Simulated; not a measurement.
# Co2Si2Lu, PBE: a self-consistent calculation at fixed positions

Program: an electronic-structure code (development build), plane waves with its own PAW datasets. The cell is a known structure type with other elements put in, at an estimated volume. It was generated, and needn't be a real material.

## Input

Lengths are in Å, energies in eV and positions fractional. Keys for the starting density, mixing and convergence are left out.

```yaml
crystal:
  lattice:
    - [0.0, 3.944939, 0.0]
    - [3.944939, 0.0, 0.0]
    - [1.972469, 1.972469, -4.886397]
  atoms:
    - { symbol: Co, position: [0.75, 0.25, 0.5] }
    - { symbol: Co, position: [0.25, 0.75, 0.5] }
    - { symbol: Si, position: [0.378, 0.378, 0.244] }
    - { symbol: Si, position: [0.622, 0.622, 0.756] }
    - { symbol: Lu, position: [0.0, 0.0, 0.0] }
kpoints:
  mp_grid: { grid: [5, 5, 4], shift: [0.0, 0.0, 0.5] }
magnetization:
  spin_polarized: false
scf:
  occupations: { method: fermi_dirac, width: 0.0119 }
  lower_state_search: "off"
hamiltonian:
  pseudopotentials: { kind: paw }
  xc: pbe
basis:
  ecutwfc: 420
```

## Result

- Free energy: -26260.1830 eV per cell, -5252.0366 eV per atom (its zero depends on the PAW datasets)
- Energy extrapolated to zero smearing: -26260.1828 eV per cell
- Valence electrons: 67
- k-points at the start of the run: 30
- Spin: not polarised

Electrons near each atom are the smooth valence density's integral over a sphere (radii in Å: Co 1.39, Si 1.40, Lu 1.40). The spheres may overlap, only waves up to 11 Å⁻¹ are summed, and the values aren't ionic charges.

| Atom | Electrons |
|---|---|
| Co 1 | 16.93 |
| Co 2 | 16.93 |
| Si 3 | 3.75 |
| Si 4 | 3.75 |
| Lu 5 | 22.87 |

Long-wave Fourier components of the smooth valence density, as its integral over the cell times exp(-iG·r), in electrons:

| h k l | d, Å | Re | Im |
|---|---|---|---|
| 0 0 1 | 4.886 | -8.77 | 0.00 |
| 0 1 0 | 3.658 | 16.6 | 0.00 |
| 0 1 1 | 3.658 | 16.6 | 0.00 |
| 1 0 0 | 3.658 | 16.6 | 0.00 |
| 1 0 1 | 3.658 | 16.6 | 0.00 |
| 1 1 1 | 2.789 | -6.18 | 0.00 |
| 1 -1 0 | 2.789 | -6.18 | 0.00 |
| 0 1 -1 | 2.512 | 16.0 | 0.00 |
| 1 0 -1 | 2.512 | 16.0 | 0.00 |
| 0 1 2 | 2.512 | 16.0 | 0.00 |
| 1 0 2 | 2.512 | 16.0 | 0.00 |
| 0 0 2 | 2.443 | 36.1 | 0.00 |
| 1 1 0 | 2.422 | 37.0 | 0.00 |
| 1 1 2 | 2.422 | 37.0 | 0.00 |

This state isn't known to be the ground state.
